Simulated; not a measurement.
# Rh8Sn4, PBE: a self-consistent calculation at fixed positions

Program: an electronic-structure code (development build), plane waves with its own PAW datasets. The cell is strained, with displaced atoms. It was generated, and needn't be a real material.

## Input

Lengths are in Å, energies in eV and positions fractional. Keys for the starting density, mixing and convergence are left out.

```yaml
crystal:
  lattice:
    - [5.629034, 0.088926, -0.106199]
    - [0.067999, 4.289963, 0.011364]
    - [-0.157933, 0.022101, 8.366736]
  atoms:
    - { symbol: Rh, position: [0.033171, 0.222943, 0.210495] }
    - { symbol: Rh, position: [0.46905, 0.758932, 0.717344] }
    - { symbol: Rh, position: [0.526048, 0.288688, 0.279152] }
    - { symbol: Rh, position: [0.943448, 0.750735, 0.806726] }
    - { symbol: Rh, position: [0.141522, 0.265694, 0.5742] }
    - { symbol: Rh, position: [0.338403, 0.726722, 0.069414] }
    - { symbol: Rh, position: [0.675278, 0.228716, 0.951194] }
    - { symbol: Rh, position: [0.827234, 0.745566, 0.423207] }
    - { symbol: Sn, position: [0.705968, 0.255104, 0.61825] }
    - { symbol: Sn, position: [0.770786, 0.740786, 0.101443] }
    - { symbol: Sn, position: [0.195579, 0.257039, 0.894818] }
    - { symbol: Sn, position: [0.314887, 0.758253, 0.376899] }
kpoints:
  mp_grid: { grid: [3, 4, 2], shift: [0.0, 0.0, 0.0] }
magnetization:
  spin_polarized: false
scf:
  occupations: { method: fermi_dirac }
  lower_state_search: "off"
hamiltonian:
  pseudopotentials: { kind: paw }
  xc: pbe
basis:
  ecutwfc: 420
```

## Result

- Free energy: -75322.6579 eV per cell, -6276.8882 eV per atom (its zero depends on the PAW datasets)
- Energy extrapolated to zero smearing: -75322.4879 eV per cell
- Valence electrons: 192
- k-points at the start of the run: 14
- Spin: not polarised

Electrons near each atom are the smooth valence density's integral over a sphere (radii in Å: Rh 1.40, Sn 1.40). The spheres may overlap, only waves up to 11 Å⁻¹ are summed, and the values aren't ionic charges.

| Atom | Electrons |
|---|---|
| Rh 1 | 16.16 |
| Rh 2 | 16.13 |
| Rh 3 | 16.29 |
| Rh 4 | 16.25 |
| Rh 5 | 16.18 |
| Rh 6 | 16.41 |
| Rh 7 | 16.38 |
| Rh 8 | 16.16 |
| Sn 9 | 12.44 |
| Sn 10 | 12.68 |
| Sn 11 | 12.46 |
| Sn 12 | 12.47 |

Long-wave Fourier components of the smooth valence density, as the integral over the cell of the density times exp(-iG·r), in electrons:

| h k l | d, Å | Re | Im |
|---|---|---|---|
| 0 0 1 | 8.362 | 6.42 | -2.78 |
| 1 0 0 | 5.624 | -1.40 | 4.95 |
| 1 0 -1 | 4.751 | -1.85 | -2.72 |
| 1 0 1 | 4.587 | -5.78 | 4.67 |
| 0 1 0 | 4.288 | -2.88 | 0.61 |
| 0 0 2 | 4.181 | -4.73 | -0.33 |
| 0 1 1 | 3.825 | -1.30 | 2.89 |
| 0 1 -1 | 3.806 | 4.12 | -1.28 |
| 1 1 0 | 3.464 | 1.14 | -4.72 |
| 1 0 -2 | 3.418 | 4.51 | -0.05 |
| 1 -1 0 | 3.359 | 5.20 | 7.90 |
| 1 0 2 | 3.296 | 1.33 | 6.06 |
| 1 1 -1 | 3.221 | 8.64 | 11.2 |
| 1 1 1 | 3.179 | 7.38 | -2.68 |

This state isn't known to be the ground state.
